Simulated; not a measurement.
# O10Sr2V4, PBE: a self-consistent calculation at fixed positions

Program: an electronic-structure code (development build), plane waves with its own PAW datasets. The cell is a known structure type with other elements put in, at an estimated volume. It was generated, and needn't be a real material.

## Input

Lengths are in Å, energies in eV and positions fractional. Keys for the starting density, mixing and convergence are left out.

```yaml
crystal:
  lattice:
    - [11.793874, 0.0, 0.0]
    - [0.0, 3.77361, 0.0]
    - [0.0, 0.0, 4.890293]
  atoms:
    - { symbol: O, position: [0.25, 0.25, 0.987] }
    - { symbol: O, position: [0.75, 0.75, 0.013] }
    - { symbol: O, position: [0.9259, 0.25, 0.014] }
    - { symbol: O, position: [0.5741, 0.25, 0.014] }
    - { symbol: O, position: [0.4259, 0.75, 0.986] }
    - { symbol: O, position: [0.0741, 0.75, 0.986] }
    - { symbol: Sr, position: [0.75, 0.25, 0.36] }
    - { symbol: Sr, position: [0.25, 0.75, 0.64] }
    - { symbol: V, position: [0.0983, 0.25, 0.1111] }
    - { symbol: V, position: [0.4017, 0.25, 0.1111] }
    - { symbol: V, position: [0.5983, 0.75, 0.8889] }
    - { symbol: V, position: [0.9017, 0.75, 0.8889] }
    - { symbol: O, position: [0.1116, 0.25, 0.458] }
    - { symbol: O, position: [0.3884, 0.25, 0.458] }
    - { symbol: O, position: [0.6116, 0.75, 0.542] }
    - { symbol: O, position: [0.8884, 0.75, 0.542] }
kpoints:
  mp_grid: { grid: [2, 5, 4], shift: [0.0, 0.0, 0.0] }
magnetization:
  spin_polarized: false
scf:
  occupations: { method: fermi_dirac }
  lower_state_search: "off"
hamiltonian:
  pseudopotentials: { kind: paw }
  xc: pbe
basis:
  ecutwfc: 420
```

## Result

- Free energy: -24428.5064 eV per cell, -1526.7817 eV per atom (its zero depends on the PAW datasets)
- Energy extrapolated to zero smearing: -24428.3566 eV per cell
- Valence electrons: 132
- k-points at the start of the run: 18
- Spin: not polarised

Electrons near each atom are the smooth valence density's integral over a sphere (radii in Å: O 0.95, Sr 1.40, V 1.40). The spheres may overlap, only waves up to 11 Å⁻¹ are summed, and the values aren't ionic charges.

| Atom | Electrons |
|---|---|
| O 1 | 5.73 |
| O 2 | 5.73 |
| O 3 | 5.68 |
| O 4 | 5.68 |
| O 5 | 5.68 |
| O 6 | 5.68 |
| Sr 7 | 8.06 |
| Sr 8 | 8.06 |
| V 9 | 13.30 |
| V 10 | 13.30 |
| V 11 | 13.30 |
| V 12 | 13.30 |
| O 13 | 5.66 |
| O 14 | 5.66 |
| O 15 | 5.66 |
| O 16 | 5.66 |

Long-wave Fourier components of the smooth valence density, as its integral over the cell times exp(-iG·r), in electrons:

| h k l | d, Å | Re | Im |
|---|---|---|---|
| 2 0 0 | 5.897 | 5.21 | 0.00 |
| 0 0 1 | 4.890 | 34.8 | 0.00 |
| 1 0 1 | 4.517 | -6.76 | 0.00 |
| 1 0 -1 | 4.517 | 6.76 | 0.00 |
| 2 0 1 | 3.764 | 15.4 | 0.00 |
| 2 0 -1 | 3.764 | 15.4 | 0.00 |
| 1 1 0 | 3.594 | -23.8 | 0.00 |
| 1 -1 0 | 3.594 | 23.8 | 0.00 |
| 3 0 1 | 3.064 | -31.4 | 0.00 |
| 3 0 -1 | 3.064 | 31.4 | 0.00 |
| 0 1 1 | 2.988 | -34.0 | 0.00 |
| 0 1 -1 | 2.988 | 34.0 | 0.00 |
| 4 0 0 | 2.949 | -29.1 | 0.00 |
| 1 1 1 | 2.896 | -9.82 | 0.00 |

This state isn't known to be the ground state.
